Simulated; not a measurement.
# HgO6H3, r2SCAN: a self-consistent calculation at fixed positions

Program: an electronic-structure code (development build), plane waves with its own PAW datasets. The cell is a crystal's, with a point defect. It was generated, and needn't be a real material.

## Input

Lengths are in Å, energies in eV and positions fractional. Keys for the starting density, mixing and convergence are left out.

```yaml
crystal:
  lattice:
    - [4.676263, 0.009314, -0.023157]
    - [2.28503, 4.646762, -0.008034]
    - [1.257817, 1.920235, 4.943239]
  atoms:
    - { symbol: Hg, position: [0.002251, 0.005174, 0.990295] }
    - { symbol: O, position: [0.784615, 0.421757, 0.735583] }
    - { symbol: O, position: [0.531238, 0.905763, 0.332496] }
    - { symbol: O, position: [0.506592, 0.139628, 0.67381] }
    - { symbol: H, position: [0.690458, 0.130494, 0.688105] }
    - { symbol: O, position: [0.261031, 0.578184, 0.249945] }
    - { symbol: O, position: [0.876229, 0.341013, 0.281176] }
    - { symbol: H, position: [0.939074, 0.268402, 0.458283] }
    - { symbol: O, position: [0.158999, 0.673651, 0.703548] }
    - { symbol: H, position: [0.201678, 0.5531, 0.877142] }
kpoints:
  mp_grid: { grid: [4, 4, 4], shift: [0.5, 0.5, 0.5] }
magnetization:
  spin_polarized: false
scf:
  occupations: { method: fermi_dirac }
  lower_state_search: "off"
hamiltonian:
  pseudopotentials: { kind: paw }
  xc: r2scan
total_charge: 2
basis:
  ecutwfc: 500
```

## Result

- Free energy: -17265.8835 eV per cell, -1726.5883 eV per atom (its zero depends on the PAW datasets)
- Energy extrapolated to zero smearing: -17265.6907 eV per cell
- Valence electrons: 57
- k-points at the start of the run: 32
- Spin: not polarised

Electrons near each atom are the smooth valence density's integral over a sphere (radii in Å: Hg 1.40, O 0.95, H 0.66). The spheres may overlap, only waves up to 11 Å⁻¹ are summed, and the values aren't ionic charges.

| Atom | Electrons |
|---|---|
| Hg 1 | 18.38 |
| O 2 | 5.22 |
| O 3 | 4.92 |
| O 4 | 5.49 |
| H 5 | 1.39 |
| O 6 | 5.10 |
| O 7 | 5.40 |
| H 8 | 1.10 |
| O 9 | 5.44 |
| H 10 | 1.23 |

Long-wave Fourier components of the smooth valence density, as its integral over the cell times exp(-iG·r), in electrons:

| h k l | d, Å | Re | Im |
|---|---|---|---|
| 0 0 1 | 4.948 | 7.64 | 2.04 |
| 0 1 0 | 4.327 | 8.48 | -2.27 |
| 1 0 0 | 4.187 | 12.8 | 0.44 |
| 0 1 1 | 4.068 | 14.6 | 1.30 |
| 1 1 0 | 3.863 | 14.9 | 0.83 |
| 1 1 1 | 3.807 | 10.6 | 1.67 |
| 1 0 1 | 3.281 | 14.1 | -0.53 |
| 1 0 -1 | 3.117 | 16.5 | -1.99 |
| 0 1 -1 | 2.795 | 7.93 | -0.10 |
| 1 1 -1 | 2.611 | 17.5 | -2.40 |
| 0 1 2 | 2.589 | 15.9 | 2.45 |
| 1 2 1 | 2.565 | 4.26 | 2.17 |
| 1 1 2 | 2.559 | 14.7 | -1.73 |
| 1 -1 0 | 2.549 | -6.68 | 1.78 |

This state isn't known to be the ground state.
